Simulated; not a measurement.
# Ti2, PBE: a self-consistent calculation at fixed positions

Program: an electronic-structure code (development build), plane waves with its own PAW datasets. The system is an isolated atom, molecule or cluster in a periodic box.

## Input

Lengths are in Å, energies in eV and positions fractional. Keys for the starting density, mixing and convergence are left out.

```yaml
crystal:
  lattice:
    - [12.611892, 0.0, 0.0]
    - [0.0, 12.201237, 0.0]
    - [0.0, 0.0, 12.440501]
  atoms:
    - { symbol: Ti, position: [0.168735, 0.994937, 0.307374] }
    - { symbol: Ti, position: [0.309048, 0.268971, 0.45677] }
kpoints:
  mp_grid: { grid: [1, 1, 1], shift: [0.0, 0.0, 0.0] }
magnetization:
  spin_polarized: false
scf:
  occupations: { method: fermi_dirac, width: 0.018 }
  lower_state_search: "off"
hamiltonian:
  pseudopotentials: { kind: paw }
  xc: pbe
basis:
  ecutwfc: 420
```

## Result

- Free energy: -4986.8040 eV per cell, -2493.4020 eV per atom (its zero depends on the PAW datasets)
- Energy extrapolated to zero smearing: -4986.7789 eV per cell
- Valence electrons: 24
- k-points at the start of the run: 1
- Spin: not polarised

Electrons near each atom are the smooth valence density's integral over a sphere (radii in Å: Ti 1.40). The spheres may overlap, only waves up to 11 Å⁻¹ are summed, and the values aren't ionic charges.

| Atom | Electrons |
|---|---|
| Ti 1 | 10.30 |
| Ti 2 | 10.30 |

Long-wave Fourier components of the smooth valence density, as its integral over the cell times exp(-iG·r), in electrons:

| h k l | d, Å | Re | Im |
|---|---|---|---|
| 1 0 0 | 12.612 | 1.45 | -20.8 |
| 0 0 1 | 12.441 | -15.1 | -13.8 |
| 0 1 0 | 12.201 | 10.2 | -11.1 |
| 1 0 1 | 8.857 | -9.89 | 9.40 |
| 1 0 -1 | 8.857 | 13.7 | 17.2 |
| 1 1 0 | 8.769 | -4.14 | -4.37 |
| 1 -1 0 | 8.769 | 15.7 | -12.5 |
| 0 1 1 | 8.711 | -5.38 | 0.48 |
| 0 1 -1 | 8.711 | -0.02 | 20.3 |
| 1 1 1 | 7.168 | -0.07 | -4.09 |
| 1 1 -1 | 7.168 | 14.3 | 1.01 |
| 1 -1 1 | 7.168 | -21.1 | -1.46 |
| 1 -1 -1 | 7.168 | -2.11 | 13.3 |
| 2 0 0 | 6.306 | -13.0 | -1.83 |

This state isn't known to be the ground state.
